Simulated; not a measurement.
# Ca12H24, a composed functional: a self-consistent calculation at fixed positions

Program: an electronic-structure code (development build), plane waves with its own PAW datasets. The cell is a slab in vacuum. It was generated, and needn't be a real material.

## Input

Lengths are in Å, energies in eV and positions fractional. Keys for the starting density, mixing and convergence are left out.

```yaml
crystal:
  lattice:
    - [6.743138, 0.0, 0.0]
    - [-0.099633, 5.967941, 0.0]
    - [0.0, 0.0, 26.238291]
  atoms:
    - { symbol: Ca, position: [0.374007, 0.268089, 0.3277311] }
    - { symbol: Ca, position: [0.367018, 0.280561, 0.46364788] }
    - { symbol: Ca, position: [0.348187, 0.320667, 0.60558519] }
    - { symbol: Ca, position: [0.900219, 0.236621, 0.39485121] }
    - { symbol: Ca, position: [0.841475, 0.26382, 0.53912382] }
    - { symbol: Ca, position: [0.819324, 0.272422, 0.67213425] }
    - { symbol: Ca, position: [0.103581, 0.774183, 0.32395403] }
    - { symbol: Ca, position: [0.076934, 0.79014, 0.4654356] }
    - { symbol: Ca, position: [0.077717, 0.790396, 0.60165068] }
    - { symbol: Ca, position: [0.583558, 0.748664, 0.39636481] }
    - { symbol: Ca, position: [0.57473, 0.777085, 0.53549106] }
    - { symbol: Ca, position: [0.550143, 0.775243, 0.67068349] }
    - { symbol: H, position: [0.066732, 0.142, 0.32837259] }
    - { symbol: H, position: [0.044956, 0.163434, 0.46242015] }
    - { symbol: H, position: [0.056721, 0.178342, 0.60847496] }
    - { symbol: H, position: [0.554853, 0.388391, 0.39339148] }
    - { symbol: H, position: [0.527289, 0.371885, 0.53272489] }
    - { symbol: H, position: [0.527651, 0.391121, 0.67132981] }
    - { symbol: H, position: [0.424384, 0.636238, 0.32660558] }
    - { symbol: H, position: [0.399729, 0.676553, 0.46669509] }
    - { symbol: H, position: [0.371189, 0.648862, 0.60220791] }
    - { symbol: H, position: [0.94603, 0.867309, 0.39607617] }
    - { symbol: H, position: [0.896858, 0.881028, 0.5368921] }
    - { symbol: H, position: [0.878167, 0.90821, 0.67604597] }
    - { symbol: H, position: [0.686813, 0.01892, 0.32825451] }
    - { symbol: H, position: [0.657285, 0.052269, 0.46058202] }
    - { symbol: H, position: [0.632109, 0.049907, 0.61045258] }
    - { symbol: H, position: [0.168516, 0.469192, 0.38963443] }
    - { symbol: H, position: [0.139758, 0.490345, 0.53691351] }
    - { symbol: H, position: [0.115242, 0.50412, 0.66937567] }
    - { symbol: H, position: [0.809489, 0.534947, 0.32500291] }
    - { symbol: H, position: [0.802576, 0.543977, 0.46390682] }
    - { symbol: H, position: [0.797075, 0.580284, 0.60543535] }
    - { symbol: H, position: [0.29988, 0.970842, 0.39306901] }
    - { symbol: H, position: [0.291127, 0.015449, 0.5262355] }
    - { symbol: H, position: [0.281692, 0.998334, 0.6665439] }
kpoints:
  mp_grid: { grid: [3, 3, 1], shift: [0.5, 0.0, 0.0] }
magnetization:
  spin_polarized: false
scf:
  occupations: { method: fermi_dirac }
  lower_state_search: "off"
hamiltonian:
  pseudopotentials: { kind: paw }
  xc:
    exchange: { pbe: { weight: 1.0, kappa: 1.146, mu: 0.152 } }
    correlation: pbe
efield:
  axis: 3
  dipole_correction: true
basis:
  ecutwfc: 420
```

## Result

- Free energy: -21988.6264 eV per cell, -610.7952 eV per atom (its zero depends on the PAW datasets)
- Energy extrapolated to zero smearing: -21988.6264 eV per cell
- Valence electrons: 144
- k-points at the start of the run: 5
- Spin: not polarised

Electrons near each atom are the smooth valence density's integral over a sphere (radii in Å: Ca 1.40, H 0.66). The spheres may overlap, only waves up to 11 Å⁻¹ are summed, and the values aren't ionic charges.

| Atom | Electrons |
|---|---|
| Ca 1 | 8.43 |
| Ca 2 | 8.46 |
| Ca 3 | 8.55 |
| Ca 4 | 8.49 |
| Ca 5 | 8.42 |
| Ca 6 | 8.44 |
| Ca 7 | 8.41 |
| Ca 8 | 8.49 |
| Ca 9 | 8.48 |
| Ca 10 | 8.45 |
| Ca 11 | 8.43 |
| Ca 12 | 8.43 |
| H 13 | 0.66 |
| H 14 | 0.68 |
| H 15 | 0.66 |
| H 16 | 0.66 |
| H 17 | 0.67 |
| H 18 | 0.67 |
| H 19 | 0.64 |
| H 20 | 0.66 |
| H 21 | 0.70 |
| H 22 | 0.67 |
| H 23 | 0.67 |
| H 24 | 0.62 |
| H 25 | 0.58 |
| H 26 | 0.61 |
| H 27 | 0.62 |
| H 28 | 0.62 |
| H 29 | 0.61 |
| H 30 | 0.60 |
| H 31 | 0.58 |
| H 32 | 0.61 |
| H 33 | 0.62 |
| H 34 | 0.61 |
| H 35 | 0.62 |
| H 36 | 0.61 |

Long-wave Fourier components of the smooth valence density, as the integral over the cell of the density times exp(-iG·r), in electrons:

| h k l | d, Å | Re | Im |
|---|---|---|---|
| 0 0 1 | 26.238 | -106 | -0.15 |
| 0 0 2 | 13.119 | 27.5 | -0.57 |
| 0 0 3 | 8.746 | 27.2 | 1.43 |
| 1 0 0 | 6.742 | -2.12 | -2.16 |
| 0 0 4 | 6.560 | -26.6 | -1.04 |
| 1 0 1 | 6.530 | -9.11 | -2.13 |
| 1 0 -1 | 6.530 | 11.1 | 4.96 |
| 1 0 2 | 5.997 | 7.81 | 3.13 |
| 1 0 -2 | 5.997 | -5.62 | -2.75 |
| 0 1 0 | 5.968 | 0.73 | 0.29 |
| 0 1 1 | 5.819 | -0.59 | -1.60 |
| 0 1 -1 | 5.819 | -0.77 | 1.03 |
| 0 1 2 | 5.432 | 1.15 | 2.53 |
| 0 1 -2 | 5.432 | 0.24 | -1.62 |

This state isn't known to be the ground state.
